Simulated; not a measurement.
# KF6RhRb2, a composed functional: a self-consistent calculation at fixed positions

Program: an electronic-structure code (development build), plane waves with its own PAW datasets. The cell is strained, with displaced atoms. It was generated, and needn't be a real material.

## Input

Lengths are in Å, energies in eV and positions fractional. Keys for the starting density, mixing and convergence are left out.

```yaml
crystal:
  lattice:
    - [0.024444, 4.503119, 4.435708]
    - [4.433509, 0.129845, 4.330307]
    - [4.644142, 4.608351, -0.080788]
  atoms:
    - { symbol: K, position: [0.509575, 0.484185, 0.505772] }
    - { symbol: F, position: [0.778796, 0.216227, 0.219037] }
    - { symbol: F, position: [0.221393, 0.768627, 0.228814] }
    - { symbol: F, position: [0.237942, 0.75689, 0.774732] }
    - { symbol: F, position: [0.758887, 0.223083, 0.78347] }
    - { symbol: F, position: [0.22506, 0.209946, 0.800519] }
    - { symbol: F, position: [0.773539, 0.778195, 0.225026] }
    - { symbol: Rh, position: [0.994763, 0.989539, 0.020255] }
    - { symbol: Rb, position: [0.250568, 0.22958, 0.27674] }
    - { symbol: Rb, position: [0.760123, 0.745006, 0.746362] }
kpoints:
  mp_grid: { grid: [4, 4, 4], shift: [0.0, 0.5, 0.0] }
magnetization:
  spin_polarized: false
scf:
  occupations: { method: fermi_dirac }
  lower_state_search: "off"
hamiltonian:
  pseudopotentials: { kind: paw }
  xc:
    exchange: { pbe: { weight: 1.0, kappa: 0.87, mu: 0.198 } }
    correlation: { pbe: { weight: 1.0, beta: 0.0771 } }
basis:
  ecutwfc: 420
```

## Result

- Free energy: -19264.6137 eV per cell, -1926.4614 eV per atom (its zero depends on the PAW datasets)
- Energy extrapolated to zero smearing: -19264.6135 eV per cell
- Valence electrons: 86
- k-points at the start of the run: 32
- Spin: not polarised

Electrons near each atom are the smooth valence density's integral over a sphere (radii in Å: K 1.40, F 0.96, Rh 1.40, Rb 1.40). The spheres may overlap, only waves up to 11 Å⁻¹ are summed, and the values aren't ionic charges.

| Atom | Electrons |
|---|---|
| K 1 | 7.96 |
| F 2 | 6.72 |
| F 3 | 6.70 |
| F 4 | 6.66 |
| F 5 | 6.67 |
| F 6 | 6.70 |
| F 7 | 6.73 |
| Rh 8 | 16.61 |
| Rb 9 | 7.44 |
| Rb 10 | 7.44 |

Long-wave Fourier components of the smooth valence density, as its integral over the cell times exp(-iG·r), in electrons:

| h k l | d, Å | Re | Im |
|---|---|---|---|
| 0 0 1 | 5.322 | 13.3 | -1.63 |
| 1 1 1 | 5.196 | 13.1 | -0.22 |
| 1 0 0 | 5.163 | 12.6 | 0.85 |
| 0 1 0 | 5.002 | 13.8 | 0.56 |
| 0 1 1 | 4.519 | 21.3 | -2.47 |
| 1 0 1 | 4.486 | 21.1 | -2.28 |
| 1 1 0 | 4.420 | 21.4 | 2.04 |
| 1 1 2 | 3.270 | 15.3 | -5.06 |
| 1 0 -1 | 3.228 | 15.3 | 3.02 |
| 2 1 1 | 3.160 | 14.7 | -1.65 |
| 0 1 -1 | 3.138 | 15.0 | 2.96 |
| 1 -1 0 | 3.104 | 14.2 | -1.45 |
| 1 2 1 | 3.096 | 14.6 | 0.81 |
| 0 1 2 | 2.789 | 6.03 | -3.12 |

This state isn't known to be the ground state.
